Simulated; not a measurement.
# ReSe2Rb, ωPBEh: a self-consistent calculation at fixed positions

Program: an electronic-structure code (development build), plane waves with its own PAW datasets. The cell is a known structure type with other elements put in, then strained and with its atoms displaced. It was generated, and needn't be a real material.

## Input

Lengths are in Å, energies in eV and positions fractional. Keys for the starting density, mixing and convergence are left out.

```yaml
crystal:
  lattice:
    - [2.061743, 3.616507, 0.001722]
    - [-2.032837, 3.599818, 0.004468]
    - [-0.014558, -2.399036, 7.386814]
  atoms:
    - { symbol: Re, position: [0.44818, 0.543313, 0.505263], spin: 2.0 }
    - { symbol: Se, position: [0.217248, 0.312807, 0.698855] }
    - { symbol: Se, position: [0.76049, 0.810854, 0.307521] }
    - { symbol: Rb, position: [0.990929, 0.007722, 0.990851] }
kpoints:
  mp_grid: { grid: [5, 5, 3], shift: [0, 0, 0] }
magnetization:
  spin_polarized: true
scf:
  occupations: { method: fermi_dirac }
hamiltonian:
  pseudopotentials: { kind: paw }
  xc: wpbeh
basis:
  ecutwfc: 420
```

## Result

- Free energy: -25068.7827 eV per cell, -6267.1957 eV per atom (its zero depends on the PAW datasets)
- Energy extrapolated to zero smearing: -25068.7818 eV per cell
- Valence electrons: 56
- k-points at the start of the run: 38
- Spin: collinear
- Total spin moment of the cell: about 2.0 μB

Electrons near each atom are the smooth valence density's integral over a sphere (radii in Å: Re 1.40, Se 1.40, Rb 1.40). The spheres may overlap, only waves up to 11 Å⁻¹ are summed, and the values aren't ionic charges. The spin moments are the program's own, from other spheres that don't overlap.

| Atom | Electrons | Spin moment, μB |
|---|---|---|
| Re 1 | 13.12 | 1.53 |
| Se 2 | 15.07 | -0.02 |
| Se 3 | 15.01 | -0.03 |
| Rb 4 | 7.50 | 0.00 |

Long-wave Fourier components of the smooth valence density, as its integral over the cell times exp(-iG·r), in electrons:

| h k l | d, Å | Re | Im |
|---|---|---|---|
| 0 0 1 | 7.389 | -15.7 | 1.08 |
| 0 0 2 | 3.694 | -4.22 | 0.72 |
| 1 1 -1 | 3.560 | 0.32 | -2.56 |
| 1 0 0 | 3.528 | -0.80 | -2.54 |
| 0 1 0 | 3.505 | -4.30 | 2.36 |
| 1 1 0 | 3.433 | -8.13 | 7.93 |
| 1 0 -1 | 3.401 | -9.51 | 1.20 |
| 0 1 -1 | 3.378 | -6.89 | 5.28 |
| 1 1 -2 | 3.021 | 30.2 | -4.56 |
| 1 0 1 | 3.003 | 31.3 | 3.80 |
| 0 1 1 | 2.991 | 30.7 | -10.5 |
| 1 1 1 | 2.801 | 5.13 | -3.08 |
| 1 0 -2 | 2.783 | 7.52 | -1.91 |
| 0 1 -2 | 2.768 | 8.69 | -3.56 |

This state isn't known to be the ground state.
